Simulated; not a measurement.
# OsPd, LDA: a self-consistent calculation at fixed positions

Program: an electronic-structure code (development build), plane waves with its own PAW datasets. The cell is a known structure type with other elements put in, at an estimated volume. It was generated, and needn't be a real material.

## Input

Lengths are in Å, energies in eV and positions fractional. Keys for the starting density, mixing and convergence are left out.

```yaml
crystal:
  lattice:
    - [3.781336, 0.0, 0.0]
    - [-0.035637, 3.781165, 0.0]
    - [-0.035637, -0.035978, 3.780995]
  atoms:
    - { symbol: Os, position: [0.0, 0.0, 0.0] }
    - { symbol: Pd, position: [0.5, 0.5, 0.5] }
kpoints:
  mp_grid: { grid: [5, 5, 5], shift: [0.0, 0.0, 0.0] }
magnetization:
  spin_polarized: false
scf:
  occupations: { method: fermi_dirac, width: 0.1334 }
  lower_state_search: "off"
hamiltonian:
  pseudopotentials: { kind: paw }
  xc: lda
basis:
  ecutwfc: 420
```

## Result

- Free energy: -17955.7063 eV per cell, -8977.8531 eV per atom (its zero depends on the PAW datasets)
- Energy extrapolated to zero smearing: -17955.5147 eV per cell
- Valence electrons: 34
- k-points at the start of the run: 19
- Spin: not polarised

Electrons near each atom are the smooth valence density's integral over a sphere (radii in Å: Os 1.40, Pd 1.40). The spheres may overlap, only waves up to 11 Å⁻¹ are summed, and the values aren't ionic charges.

| Atom | Electrons |
|---|---|
| Os 1 | 14.00 |
| Pd 2 | 16.77 |

Long-wave Fourier components of the smooth valence density, as its integral over the cell times exp(-iG·r), in electrons:

| h k l | d, Å | Re | Im |
|---|---|---|---|
| 0 1 0 | 3.781 | -2.59 | 0.00 |
| 0 0 1 | 3.781 | -2.59 | 0.00 |
| 1 0 0 | 3.781 | -2.59 | 0.00 |
| 0 1 -1 | 2.686 | 18.4 | 0.00 |
| 1 -1 0 | 2.686 | 18.4 | 0.00 |
| 1 0 -1 | 2.686 | 18.4 | 0.00 |
| 0 1 1 | 2.661 | 18.2 | 0.00 |
| 1 1 0 | 2.661 | 18.2 | 0.00 |
| 1 0 1 | 2.661 | 18.2 | 0.00 |
| 1 1 -1 | 2.190 | -2.39 | 0.00 |
| 1 -1 1 | 2.190 | -2.39 | 0.00 |
| 1 -1 -1 | 2.190 | -2.39 | 0.00 |
| 1 1 1 | 2.163 | -2.37 | 0.00 |
| 0 2 0 | 1.891 | 11.5 | 0.00 |

This state isn't known to be the ground state.
